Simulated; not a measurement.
# Fe2Si4Dy4, r2SCAN: a self-consistent calculation at fixed positions

Program: an electronic-structure code (development build), plane waves with its own PAW datasets. The cell is a known structure type with other elements put in, at an estimated volume. It was generated, and needn't be a real material.

## Input

Lengths are in Å, energies in eV and positions fractional. Keys for the starting density, mixing and convergence are left out.

```yaml
crystal:
  lattice:
    - [0.0, 4.22551066, 0.0]
    - [5.33437478, -2.11275533, 0.0]
    - [-0.49359416, 2.11275533, -8.8970927]
  atoms:
    - { symbol: Fe, position: [0.2715, 0.9142, 0.3712], spin: 4.0 }
    - { symbol: Fe, position: [0.7285, 0.0858, 0.6288], spin: -4.0 }
    - { symbol: Si, position: [0.3537, 0.2705, 0.5631], spin: 0.0 }
    - { symbol: Si, position: [0.6463, 0.7295, 0.4369], spin: 0.0 }
    - { symbol: Si, position: [0.4951, 0.867, 0.8768], spin: 0.0 }
    - { symbol: Si, position: [0.5049, 0.133, 0.1232], spin: 0.0 }
    - { symbol: Dy, position: [0.99902, 0.67164, 0.6736], spin: 5.0 }
    - { symbol: Dy, position: [0.00098, 0.32836, 0.3264], spin: -5.0 }
    - { symbol: Dy, position: [0.18866, 0.26872, 0.8914], spin: 5.0 }
    - { symbol: Dy, position: [0.81134, 0.73128, 0.1086], spin: -5.0 }
kpoints:
  mp_grid: { grid: [5, 4, 2], shift: [0.0, 0.5, 0.5] }
magnetization:
  spin_polarized: true
scf:
  occupations: { method: fermi_dirac }
hamiltonian:
  pseudopotentials: { kind: paw }
  xc: r2scan
basis:
  ecutwfc: 500
```

## Result

- Free energy: -54007.3252 eV per cell, -5400.7325 eV per atom (its zero depends on the PAW datasets)
- Energy extrapolated to zero smearing: -54007.1546 eV per cell
- Valence electrons: 128
- k-points at the start of the run: 20
- Spin: collinear
- Total spin moment of the cell: about 0.0 μB

Electrons near each atom are the smooth valence density's integral over a sphere (radii in Å: Fe 1.40, Si 1.40, Dy 1.40). The spheres may overlap, only waves up to 11 Å⁻¹ are summed, and the values aren't ionic charges. The spin moments are the program's own, from other spheres that don't overlap.

| Atom | Electrons | Spin moment, μB |
|---|---|---|
| Fe 1 | 15.65 | 2.52 |
| Fe 2 | 15.65 | -2.52 |
| Si 3 | 3.53 | -0.01 |
| Si 4 | 3.53 | 0.01 |
| Si 5 | 3.42 | 0.00 |
| Si 6 | 3.42 | 0.00 |
| Dy 7 | 17.82 | 4.90 |
| Dy 8 | 17.82 | -4.90 |
| Dy 9 | 17.77 | 4.88 |
| Dy 10 | 17.78 | -4.88 |

Long-wave Fourier components of the smooth valence density, as its integral over the cell times exp(-iG·r), in electrons:

| h k l | d, Å | Re | Im |
|---|---|---|---|
| 0 0 1 | 8.897 | -10.9 | 0.00 |
| 0 1 0 | 5.326 | 7.74 | 0.00 |
| 0 1 -1 | 4.686 | -13.8 | 0.00 |
| 0 1 1 | 4.462 | -4.66 | 0.00 |
| 0 0 2 | 4.449 | -9.61 | 0.00 |
| 1 0 0 | 3.852 | 30.7 | 0.00 |
| 1 -1 1 | 3.852 | 30.7 | 0.00 |
| 1 0 1 | 3.819 | -3.53 | 0.00 |
| 1 -1 0 | 3.819 | -3.53 | 0.00 |
| 0 1 -2 | 3.511 | -24.0 | 0.00 |
| 0 1 2 | 3.325 | 34.3 | 0.00 |
| 1 0 -1 | 3.306 | -1.94 | 0.00 |
| 1 -1 2 | 3.306 | -1.94 | 0.00 |
| 1 0 2 | 3.244 | 32.2 | 0.00 |

This state isn't known to be the ground state. An open f shell has many self-consistent states, and a run often ends in a higher one.
